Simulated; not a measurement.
# SmSnPd, a composed functional: a self-consistent calculation at fixed positions

Program: an electronic-structure code (development build), plane waves with its own PAW datasets. The cell is a known structure type with other elements put in, at an estimated volume. It was generated, and needn't be a real material.

## Input

Lengths are in Å, energies in eV and positions fractional. Keys for the starting density, mixing and convergence are left out.

```yaml
crystal:
  lattice:
    - [0.0, 3.330546, 3.330546]
    - [3.330546, 0.0, 3.330546]
    - [3.330546, 3.330546, 0.0]
  atoms:
    - { symbol: Sm, position: [0.0, 0.0, 0.0] }
    - { symbol: Sn, position: [0.25, 0.25, 0.25] }
    - { symbol: Pd, position: [0.5, 0.5, 0.5] }
kpoints:
  mp_grid: { grid: [5, 5, 5], shift: [0.0, 0.0, 0.0] }
magnetization:
  spin_polarized: false
scf:
  occupations: { method: fermi_dirac, width: 0.0352 }
  lower_state_search: "off"
hamiltonian:
  pseudopotentials: { kind: paw }
  xc: { exchange: rpbe, correlation: none }
basis:
  ecutwfc: 420
```

## Result

- Free energy: -21028.5079 eV per cell, -7009.5026 eV per atom (its zero depends on the PAW datasets)
- Energy extrapolated to zero smearing: -21028.4620 eV per cell
- Valence electrons: 48
- k-points at the start of the run: 10
- Spin: not polarised

Electrons near each atom are the smooth valence density's integral over a sphere (radii in Å: Sm 1.40, Sn 1.40, Pd 1.40). The spheres may overlap, only waves up to 11 Å⁻¹ are summed, and the values aren't ionic charges.

| Atom | Electrons |
|---|---|
| Sm 1 | 13.79 |
| Sn 2 | 12.56 |
| Pd 3 | 17.21 |

Long-wave Fourier components of the smooth valence density, as the integral over the cell of the density times exp(-iG·r), in electrons:

| h k l | d, Å | Re | Im |
|---|---|---|---|
| 0 0 1 | 3.846 | -3.13 | -9.83 |
| 0 1 0 | 3.846 | -3.13 | -9.83 |
| 1 0 0 | 3.846 | -3.13 | -9.83 |
| 1 1 1 | 3.846 | -3.13 | 9.83 |
| 0 1 1 | 3.330 | 13.1 | 0.00 |
| 1 0 1 | 3.330 | 13.1 | 0.00 |
| 1 1 0 | 3.330 | 13.1 | 0.00 |
| 1 2 1 | 2.355 | 22.1 | 0.00 |
| 2 1 1 | 2.355 | 22.1 | 0.00 |
| 0 1 -1 | 2.355 | 22.1 | 0.00 |
| 1 0 -1 | 2.355 | 22.1 | 0.00 |
| 1 1 2 | 2.355 | 22.1 | 0.00 |
| 1 -1 0 | 2.355 | 22.1 | 0.00 |
| 0 1 2 | 2.008 | -2.24 | 5.15 |

A later search on this cell and these settings reached a lower state, so the state above isn't the ground state. Spin polarisation was switched off, and a magnetic state may lie much lower.
